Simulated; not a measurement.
# Ni3Se2Pb2, r2SCAN: a self-consistent calculation at fixed positions

Program: an electronic-structure code (development build), plane waves with its own PAW datasets. The cell is strained, with displaced atoms. It was generated, and needn't be a real material.

## Input

Lengths are in Å, energies in eV and positions fractional. Keys for the starting density, mixing and convergence are left out.

```yaml
crystal:
  lattice:
    - [2.853674, 5.024584, 0.035512]
    - [-2.839803, 5.016576, -0.002034]
    - [0.027209, -3.330666, 4.836031]
  atoms:
    - { symbol: Ni, position: [0.983896, 0.992686, 0.480346] }
    - { symbol: Ni, position: [0.538193, 0.976435, 0.515576] }
    - { symbol: Ni, position: [0.970369, 0.515747, 0.489494] }
    - { symbol: Se, position: [0.287515, 0.262668, 0.856539] }
    - { symbol: Se, position: [0.776233, 0.707927, 0.176511] }
    - { symbol: Pb, position: [0.488613, 0.542313, 0.526645] }
    - { symbol: Pb, position: [0.011922, 0.960211, 0.99097] }
kpoints:
  mp_grid: { grid: [4, 4, 4], shift: [0.0, 0.0, 0.5] }
magnetization:
  spin_polarized: false
scf:
  occupations: { method: fermi_dirac, width: 0.0721 }
  lower_state_search: "off"
hamiltonian:
  pseudopotentials: { kind: paw }
  xc: r2scan
basis:
  ecutwfc: 500
```

## Result

- Free energy: -52334.8494 eV per cell, -7476.4071 eV per atom (its zero depends on the PAW datasets)
- Energy extrapolated to zero smearing: -52334.8214 eV per cell
- Valence electrons: 114
- k-points at the start of the run: 32
- Spin: not polarised

Electrons near each atom are the smooth valence density's integral over a sphere (radii in Å: Ni 1.38, Se 1.40, Pb 1.40). The spheres may overlap, only waves up to 11 Å⁻¹ are summed, and the values aren't ionic charges.

| Atom | Electrons |
|---|---|
| Ni 1 | 17.92 |
| Ni 2 | 17.65 |
| Ni 3 | 17.79 |
| Se 4 | 15.07 |
| Se 5 | 15.52 |
| Pb 6 | 12.00 |
| Pb 7 | 11.95 |

Long-wave Fourier components of the smooth valence density, as its integral over the cell times exp(-iG·r), in electrons:

| h k l | d, Å | Re | Im |
|---|---|---|---|
| 0 0 1 | 4.847 | -33.3 | -0.59 |
| 1 1 -1 | 4.736 | 6.44 | 1.63 |
| 1 0 0 | 4.714 | 15.1 | 7.01 |
| 0 1 0 | 4.671 | 11.3 | 9.53 |
| 1 1 0 | 4.144 | -21.3 | 4.88 |
| 0 1 -1 | 4.105 | -19.1 | -8.83 |
| 1 0 -1 | 4.068 | -18.4 | -0.56 |
| 1 0 1 | 2.953 | 18.0 | -17.2 |
| 1 1 -2 | 2.935 | 13.9 | 0.58 |
| 0 1 1 | 2.918 | 16.0 | -4.57 |
| 2 1 -1 | 2.889 | 20.8 | 0.75 |
| 1 2 -1 | 2.882 | 20.7 | 4.58 |
| 1 -1 0 | 2.846 | 21.5 | -3.96 |
| 1 1 1 | 2.524 | -0.56 | 2.56 |

This state isn't known to be the ground state.
